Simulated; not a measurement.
# CoO3Ca2, PBEsol: a self-consistent calculation at fixed positions

Program: an electronic-structure code (development build), plane waves with its own PAW datasets. The cell is strained, with displaced atoms. It was generated, and needn't be a real material.

## Input

Lengths are in Å, energies in eV and positions fractional. Keys for the starting density, mixing and convergence are left out.

```yaml
crystal:
  lattice:
    - [2.309417, 2.26733, -0.025712]
    - [2.382863, -2.345218, -0.008887]
    - [1.567221, 0.014883, -10.49556]
  atoms:
    - { symbol: Co, position: [0.680951, 0.717381, 0.497551] }
    - { symbol: O, position: [0.161176, 0.171322, 0.503945] }
    - { symbol: O, position: [0.885995, 0.844198, 0.327607] }
    - { symbol: Ca, position: [0.344366, 0.218688, 0.267997] }
    - { symbol: Ca, position: [0.193356, 0.230117, 0.707832] }
    - { symbol: O, position: [0.695818, 0.646071, 0.660942] }
kpoints:
  mp_grid: { grid: [6, 5, 2], shift: [0.0, 0.5, 0.5] }
magnetization:
  spin_polarized: false
scf:
  occupations: { method: methfessel_paxton, width: 0.0127 }
  lower_state_search: "off"
hamiltonian:
  pseudopotentials: { kind: paw }
  xc: pbesol
basis:
  ecutwfc: 420
```

## Result

- Free energy: -10364.6440 eV per cell, -1727.4407 eV per atom (its zero depends on the PAW datasets)
- Energy extrapolated to zero smearing: -10364.6440 eV per cell
- Valence electrons: 55
- k-points at the start of the run: 30
- Spin: not polarised

Electrons near each atom are the smooth valence density's integral over a sphere (radii in Å: Co 1.39, O 0.95, Ca 1.40). The spheres may overlap, only waves up to 11 Å⁻¹ are summed, and the values aren't ionic charges.

| Atom | Electrons |
|---|---|
| Co 1 | 17.23 |
| O 2 | 5.50 |
| O 3 | 5.71 |
| Ca 4 | 8.86 |
| Ca 5 | 8.83 |
| O 6 | 5.76 |

Long-wave Fourier components of the smooth valence density, as its integral over the cell times exp(-iG·r), in electrons:

| h k l | d, Å | Re | Im |
|---|---|---|---|
| 0 0 1 | 10.483 | -31.9 | -0.59 |
| 0 0 2 | 5.242 | 0.58 | -2.44 |
| 0 0 3 | 3.494 | -1.40 | 2.40 |
| 0 1 0 | 3.324 | 1.31 | 4.38 |
| 0 1 1 | 3.270 | 0.86 | -15.3 |
| 1 0 0 | 3.215 | -2.23 | 4.77 |
| 1 0 1 | 3.176 | 1.71 | -8.54 |
| 0 1 -1 | 3.076 | -0.10 | -4.84 |
| 1 0 -1 | 2.981 | 2.19 | -9.99 |
| 0 1 2 | 2.952 | -4.32 | 18.9 |
| 1 0 2 | 2.890 | -3.50 | 14.9 |
| 0 1 -2 | 2.682 | -0.33 | 9.89 |
| 0 0 4 | 2.621 | 18.7 | 1.98 |
| 1 0 -2 | 2.612 | -2.01 | 10.0 |

This state isn't known to be the ground state.
